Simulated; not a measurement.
# Bi2Rb3BaNa2F12, BLYP: a self-consistent calculation at fixed positions

Program: an electronic-structure code (development build), plane waves with its own PAW datasets. The cell is a crystal's, with a point defect. It was generated, and needn't be a real material.

## Input

Lengths are in Å, energies in eV and positions fractional. Keys for the starting density, mixing and convergence are left out.

```yaml
crystal:
  lattice:
    - [-4.589269, -0.025021, 4.535774]
    - [4.58701, 0.046675, 4.533515]
    - [0.071695, 9.199139, 0.021654]
  atoms:
    - { symbol: Bi, position: [0.001876, 0.980846, 0.002079] }
    - { symbol: Bi, position: [0.498894, 0.488391, 0.501267] }
    - { symbol: Rb, position: [0.009445, 0.505308, 0.255188] }
    - { symbol: Ba, position: [0.488392, 0.000538, 0.758623] }
    - { symbol: Rb, position: [0.988971, 0.499711, 0.742769] }
    - { symbol: Rb, position: [0.527267, 0.004438, 0.249475] }
    - { symbol: Na, position: [0.997239, 0.008374, 0.494317] }
    - { symbol: Na, position: [0.49149, 0.492348, 0.985941] }
    - { symbol: F, position: [0.24967, 0.739879, 0.500974] }
    - { symbol: F, position: [0.748002, 0.225504, 0.007423] }
    - { symbol: F, position: [0.005382, 0.978489, 0.243158] }
    - { symbol: F, position: [0.493346, 0.508218, 0.72365] }
    - { symbol: F, position: [0.227936, 0.765903, 0.006977] }
    - { symbol: F, position: [0.752852, 0.259434, 0.504692] }
    - { symbol: F, position: [0.002202, 0.005589, 0.761385] }
    - { symbol: F, position: [0.493279, 0.511912, 0.258823] }
    - { symbol: F, position: [0.240941, 0.248112, 0.999313] }
    - { symbol: F, position: [0.746204, 0.731441, 0.49989] }
    - { symbol: F, position: [0.243414, 0.251734, 0.517765] }
    - { symbol: F, position: [0.735317, 0.755253, 0.981755] }
kpoints:
  mp_grid: { grid: [3, 3, 2], shift: [0.5, 0.5, 0.0] }
magnetization:
  spin_polarized: false
scf:
  occupations: { method: fermi_dirac }
  lower_state_search: "off"
hamiltonian:
  pseudopotentials: { kind: paw }
  xc: blyp
total_charge: 2
basis:
  ecutwfc: 420
```

## Result

- Free energy: -53397.8694 eV per cell, -2669.8935 eV per atom (its zero depends on the PAW datasets)
- Energy extrapolated to zero smearing: -53397.7689 eV per cell
- Valence electrons: 167
- k-points at the start of the run: 10
- Spin: not polarised

Electrons near each atom are the smooth valence density's integral over a sphere (radii in Å: Bi 1.40, Rb 1.40, Ba 1.40, Na 1.40, F 0.96). The spheres may overlap, only waves up to 11 Å⁻¹ are summed, and the values aren't ionic charges.

| Atom | Electrons |
|---|---|
| Bi 1 | 12.70 |
| Bi 2 | 12.68 |
| Rb 3 | 7.41 |
| Ba 4 | 7.19 |
| Rb 5 | 7.41 |
| Rb 6 | 7.41 |
| Na 7 | 8.34 |
| Na 8 | 8.29 |
| F 9 | 6.64 |
| F 10 | 6.65 |
| F 11 | 6.66 |
| F 12 | 6.71 |
| F 13 | 6.71 |
| F 14 | 6.66 |
| F 15 | 6.66 |
| F 16 | 6.64 |
| F 17 | 6.65 |
| F 18 | 6.65 |
| F 19 | 6.66 |
| F 20 | 6.66 |

Long-wave Fourier components of the smooth valence density, as its integral over the cell times exp(-iG·r), in electrons:

| h k l | d, Å | Re | Im |
|---|---|---|---|
| 0 0 1 | 9.198 | -0.93 | 1.74 |
| 1 0 0 | 6.452 | 1.02 | -0.56 |
| 0 1 0 | 6.448 | 0.28 | 1.25 |
| 0 1 1 | 5.316 | 15.5 | 0.74 |
| 1 0 -1 | 5.301 | 8.37 | 0.47 |
| 1 0 1 | 5.263 | 9.39 | -1.55 |
| 0 1 -1 | 5.245 | 12.2 | 3.38 |
| 0 0 2 | 4.599 | 38.1 | -0.66 |
| 1 -1 0 | 4.588 | 38.0 | -0.58 |
| 1 1 0 | 4.535 | 37.9 | 2.81 |
| 1 -1 -1 | 4.131 | -0.92 | -3.24 |
| 1 -1 1 | 4.080 | 0.23 | 1.89 |
| 1 1 1 | 4.075 | 2.53 | 1.74 |
| 1 1 -1 | 4.060 | -4.02 | 4.08 |

This state isn't known to be the ground state.
